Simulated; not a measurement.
# NCo3Si2, PBE with spin-orbit coupling: a self-consistent calculation at fixed positions

Program: an electronic-structure code (development build), plane waves with its own PAW datasets. The cell is a known structure type with other elements put in, at an estimated volume. It was generated, and needn't be a real material.

## Input

Lengths are in Å, energies in eV and positions fractional. Keys for the starting density, mixing and convergence are left out.

```yaml
crystal:
  lattice:
    - [5.0554282, 0.0, 0.0]
    - [-2.5277146, 4.37813153, 0.0]
    - [0.0, 0.0, 3.07834138]
  atoms:
    - { symbol: "N", position: [0.0, 0.0, 0.0] }
    - { symbol: Co, position: [0.5, 0.0, 0.5], spin: 3, spin_axis: [1.0, 0.0, 0.0] }
    - { symbol: Co, position: [0.5, 0.5, 0.5], spin: 3, spin_axis: [1.0, 0.0, 0.0] }
    - { symbol: Co, position: [0.0, 0.5, 0.5], spin: 3, spin_axis: [1.0, 0.0, 0.0] }
    - { symbol: Si, position: [0.3333, 0.6667, 0.0] }
    - { symbol: Si, position: [0.6666, 0.3333, 0.0] }
kpoints:
  mp_grid: { grid: [4, 4, 6], shift: [0.0, 0.0, 0.0] }
magnetization:
  noncollinear: true
  spin_orbit: true
scf:
  occupations: { method: fermi_dirac }
hamiltonian:
  pseudopotentials: { kind: paw_fr }
  xc: pbe
basis:
  ecutwfc: 420
```

## Result

- Free energy: -17028.0388 eV per cell, -2838.0065 eV per atom (its zero depends on the PAW datasets)
- Energy extrapolated to zero smearing: -17027.9386 eV per cell
- Valence electrons: 64
- k-points at the start of the run: 34
- Spin: spinor wavefunctions
- Total spin moment of the cell: about (2.9, 0.0, 0.0) μB

Electrons near each atom are the smooth valence density's integral over a sphere (radii in Å: N 1.02, Co 1.39, Si 1.40). The spheres may overlap, only waves up to 11 Å⁻¹ are summed, and the values aren't ionic charges. The spin moments are the program's own, under a smooth weight round each atom that overlaps its neighbours', so an atom can show some of a neighbour's spin and they needn't add up to the total.

| Atom | Electrons | Spin moment (x, y, z), μB |
|---|---|---|
| N 1 | 4.19 | 1.26, 0.00, 0.00 |
| Co 2 | 17.57 | 0.51, 0.00, 0.00 |
| Co 3 | 17.57 | 0.51, 0.00, 0.00 |
| Co 4 | 17.57 | 0.51, 0.00, 0.00 |
| Si 5 | 4.91 | 0.02, 0.00, 0.00 |
| Si 6 | 4.91 | 0.02, 0.00, 0.00 |

Long-wave Fourier components of the smooth valence density, as its integral over the cell times exp(-iG·r), in electrons:

| h k l | d, Å | Re | Im |
|---|---|---|---|
| 0 1 0 | 4.378 | -12.7 | 0.00 |
| 1 0 0 | 4.378 | -12.7 | 0.00 |
| 1 -1 0 | 4.378 | -12.7 | 0.00 |
| 0 0 1 | 3.078 | -32.7 | 0.00 |
| 1 1 0 | 2.528 | -7.46 | 0.00 |
| 1 -2 0 | 2.528 | -7.46 | 0.00 |
| 2 -1 0 | 2.528 | -7.46 | 0.00 |
| 0 1 1 | 2.518 | 13.5 | 0.00 |
| 0 1 -1 | 2.518 | 13.5 | 0.00 |
| 1 0 1 | 2.518 | 13.5 | 0.00 |
| 1 0 -1 | 2.518 | 13.5 | 0.00 |
| 1 -1 1 | 2.518 | 13.5 | 0.00 |
| 1 -1 -1 | 2.518 | 13.5 | 0.00 |
| 0 2 0 | 2.189 | 33.1 | 0.00 |

This state isn't known to be the ground state.
